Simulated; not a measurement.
# MnTe2F6, a composed functional: a self-consistent calculation at fixed positions

Program: an electronic-structure code (development build), plane waves with its own PAW datasets. The cell is a known structure type with other elements put in, then strained and with its atoms displaced. It was generated, and needn't be a real material.

## Input

Lengths are in Å, energies in eV and positions fractional. Keys for the starting density, mixing and convergence are left out.

```yaml
crystal:
  lattice:
    - [5.528292, -0.016764, 0.024316]
    - [-2.778658, 4.911965, -0.038092]
    - [0.021777, -0.026819, 4.939507]
  atoms:
    - { symbol: Mn, position: [0.993805, 0.989311, 0.997702] }
    - { symbol: Te, position: [0.340388, 0.672768, 0.49376] }
    - { symbol: Te, position: [0.652776, 0.327413, 0.475764] }
    - { symbol: F, position: [0.363483, 0.011284, 0.280743] }
    - { symbol: F, position: [0.010111, 0.375173, 0.272787] }
    - { symbol: F, position: [0.644791, 0.644383, 0.266546] }
    - { symbol: F, position: [0.993091, 0.643202, 0.746408] }
    - { symbol: F, position: [0.63816, 0.998166, 0.737845] }
    - { symbol: F, position: [0.366621, 0.366305, 0.721343] }
kpoints:
  mp_grid: { grid: [2, 2, 2], shift: [0, 0, 0] }
magnetization:
  spin_polarized: false
scf:
  occupations: { method: fermi_dirac }
hamiltonian:
  pseudopotentials: { kind: paw }
  xc: { exchange: pbe, correlation: pbe, exx: { coeff: 0.203 } }
basis:
  ecutwfc: 420
```

## Result

The hybrid ran on the mesh above. Its free energy and density were then corrected to a 4×4×4 mesh, by adding the change that a PBE run showed between the two meshes.

- Free energy: -22698.6992 eV per cell, -2522.0777 eV per atom (its zero depends on the PAW datasets)
- Valence electrons: 89
- k-points at the start of the run: 8
- Spin: not polarised

Electrons near each atom are the smooth valence density's integral over a sphere (radii in Å: Mn 1.40, Te 1.40, F 0.96). The spheres may overlap, only waves up to 11 Å⁻¹ are summed, and the values aren't ionic charges.

| Atom | Electrons |
|---|---|
| Mn 1 | 13.87 |
| Te 2 | 14.20 |
| Te 3 | 14.30 |
| F 4 | 6.81 |
| F 5 | 6.78 |
| F 6 | 6.78 |
| F 7 | 6.73 |
| F 8 | 6.74 |
| F 9 | 6.76 |

Long-wave Fourier components of the smooth valence density, as its integral over the cell times exp(-iG·r), in electrons:

| h k l | d, Å | Re | Im |
|---|---|---|---|
| 0 0 1 | 4.939 | -16.5 | -1.98 |
| 0 1 0 | 4.903 | -2.86 | 1.32 |
| 1 -1 0 | 4.828 | -2.21 | -1.22 |
| 1 0 0 | 4.803 | -4.74 | 0.46 |
| 0 1 -1 | 3.498 | 22.3 | 0.13 |
| 1 -1 1 | 3.475 | 19.9 | 0.84 |
| 0 1 1 | 3.461 | 19.6 | 2.92 |
| 1 0 1 | 3.448 | 24.0 | 2.70 |
| 1 0 -1 | 3.439 | 23.2 | 0.51 |
| 1 -1 -1 | 3.430 | 21.8 | -1.20 |
| 1 -2 0 | 2.821 | 13.2 | -1.23 |
| 1 1 0 | 2.807 | 11.2 | 2.37 |
| 2 -1 0 | 2.764 | 12.5 | 0.77 |
| 0 0 2 | 2.470 | -3.65 | 4.68 |

This state isn't known to be the ground state.
